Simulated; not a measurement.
# CdCu2I4, r2SCAN: a self-consistent calculation at fixed positions

Program: an electronic-structure code (development build), plane waves with its own PAW datasets. The cell is a known structure type with other elements put in, then strained and with its atoms displaced. It was generated, and needn't be a real material.

## Input

Lengths are in Å, energies in eV and positions fractional. Keys for the starting density, mixing and convergence are left out.

```yaml
crystal:
  lattice:
    - [6.04873, 0.040252, -0.091382]
    - [0.040252, 6.158743, -0.188724]
    - [-0.092209, -0.190431, 6.115324]
  atoms:
    - { symbol: Cd, position: [0.959953, 0.054909, 0.977524] }
    - { symbol: Cu, position: [0.00625, 0.522728, 0.474474] }
    - { symbol: Cu, position: [0.497292, 0.053333, 0.512022] }
    - { symbol: I, position: [0.265465, 0.277689, 0.296324] }
    - { symbol: I, position: [0.306146, 0.748275, 0.700448] }
    - { symbol: I, position: [0.728058, 0.775637, 0.248592] }
    - { symbol: I, position: [0.8173, 0.306766, 0.681559] }
kpoints:
  mp_grid: { grid: [3, 3, 3], shift: [0.5, 0.5, 0.0] }
magnetization:
  spin_polarized: false
scf:
  occupations: { method: cold, width: 0.025 }
  lower_state_search: "off"
hamiltonian:
  pseudopotentials: { kind: paw }
  xc: r2scan
basis:
  ecutwfc: 500
```

## Result

- Free energy: -51644.1280 eV per cell, -7377.7326 eV per atom (its zero depends on the PAW datasets)
- Energy extrapolated to zero smearing: -51644.1280 eV per cell
- Valence electrons: 126
- k-points at the start of the run: 14
- Spin: not polarised

Electrons near each atom are the smooth valence density's integral over a sphere (radii in Å: Cd 1.40, Cu 1.40, I 1.40). The spheres may overlap, only waves up to 11 Å⁻¹ are summed, and the values aren't ionic charges.

| Atom | Electrons |
|---|---|
| Cd 1 | 18.63 |
| Cu 2 | 18.90 |
| Cu 3 | 18.60 |
| I 4 | 15.26 |
| I 5 | 15.17 |
| I 6 | 15.11 |
| I 7 | 15.32 |

Long-wave Fourier components of the smooth valence density, as its integral over the cell times exp(-iG·r), in electrons:

| h k l | d, Å | Re | Im |
|---|---|---|---|
| 0 1 0 | 6.150 | 10.5 | -8.30 |
| 0 0 1 | 6.105 | -32.1 | -0.41 |
| 1 0 0 | 6.046 | 14.6 | 2.86 |
| 0 1 -1 | 4.472 | 17.5 | 0.90 |
| 1 0 -1 | 4.361 | 14.4 | 5.69 |
| 1 1 0 | 4.337 | -19.8 | -3.05 |
| 1 -1 0 | 4.286 | -18.3 | 11.8 |
| 1 0 1 | 4.234 | 15.6 | 9.26 |
| 0 1 1 | 4.205 | 18.6 | 4.28 |
| 1 1 -1 | 3.649 | 26.4 | -49.5 |
| 1 -1 1 | 3.545 | 45.5 | -26.2 |
| 1 -1 -1 | 3.472 | 47.8 | 52.2 |
| 1 1 1 | 3.433 | 54.6 | 37.0 |
| 0 2 0 | 3.075 | -1.37 | -8.67 |

This state isn't known to be the ground state.
